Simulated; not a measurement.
# Y3B3Mg3, PBEsol: a self-consistent calculation at fixed positions

Program: an electronic-structure code (development build), plane waves with its own PAW datasets. The cell is a known structure type with other elements put in, at an estimated volume. It was generated, and needn't be a real material.

## Input

Lengths are in Å, energies in eV and positions fractional. Keys for the starting density, mixing and convergence are left out.

```yaml
crystal:
  lattice:
    - [3.413322, 5.912046, 0.0]
    - [-3.413322, 5.912046, 0.0]
    - [0.0, 0.0, 4.151547]
  atoms:
    - { symbol: "Y", position: [0.57308, 0.42692, 0.5] }
    - { symbol: "Y", position: [0.42692, 0.0, 0.5] }
    - { symbol: "Y", position: [0.0, 0.57308, 0.5] }
    - { symbol: B, position: [0.3333, 0.3334, 0.0] }
    - { symbol: B, position: [0.6667, 0.6666, 0.0] }
    - { symbol: B, position: [0.0, 0.0, 0.5] }
    - { symbol: Mg, position: [0.2443, 0.7557, 0.0] }
    - { symbol: Mg, position: [0.7557, 0.0, 0.0] }
    - { symbol: Mg, position: [0.0, 0.2443, 0.0] }
kpoints:
  mp_grid: { grid: [3, 3, 4], shift: [0.0, 0.0, 0.0] }
magnetization:
  spin_polarized: false
scf:
  occupations: { method: gaussian, width: 0.0233 }
  lower_state_search: "off"
hamiltonian:
  pseudopotentials: { kind: paw }
  xc: pbesol
basis:
  ecutwfc: 420
```

## Result

- Free energy: -17579.3882 eV per cell, -1953.2654 eV per atom (its zero depends on the PAW datasets)
- Energy extrapolated to zero smearing: -17579.3872 eV per cell
- Valence electrons: 72
- k-points at the start of the run: 12
- Spin: not polarised

Electrons near each atom are the smooth valence density's integral over a sphere (radii in Å: Y 1.40, B 1.15, Mg 1.40). The spheres may overlap, only waves up to 11 Å⁻¹ are summed, and the values aren't ionic charges.

| Atom | Electrons |
|---|---|
| Y 1 | 8.88 |
| Y 2 | 8.88 |
| Y 3 | 8.88 |
| B 4 | 2.41 |
| B 5 | 2.41 |
| B 6 | 2.37 |
| Mg 7 | 9.09 |
| Mg 8 | 9.09 |
| Mg 9 | 9.09 |

Long-wave Fourier components of the smooth valence density, as its integral over the cell times exp(-iG·r), in electrons:

| h k l | d, Å | Re | Im |
|---|---|---|---|
| 0 1 0 | 5.912 | 2.52 | 0.00 |
| 1 0 0 | 5.912 | 2.52 | 0.00 |
| 1 1 0 | 5.912 | 2.52 | 0.00 |
| 0 0 1 | 4.152 | 5.03 | 0.00 |
| 1 -1 0 | 3.413 | -8.84 | 4.36 |
| 1 2 0 | 3.413 | -8.84 | 4.36 |
| 2 1 0 | 3.413 | -8.84 | -4.36 |
| 0 1 1 | 3.397 | 9.39 | 0.00 |
| 0 1 -1 | 3.397 | 9.39 | 0.00 |
| 1 0 1 | 3.397 | 9.40 | 0.00 |
| 1 0 -1 | 3.397 | 9.40 | 0.00 |
| 1 1 1 | 3.397 | 9.40 | 0.00 |
| 1 1 -1 | 3.397 | 9.40 | 0.00 |
| 0 2 0 | 2.956 | 4.30 | 0.00 |

This state isn't known to be the ground state.
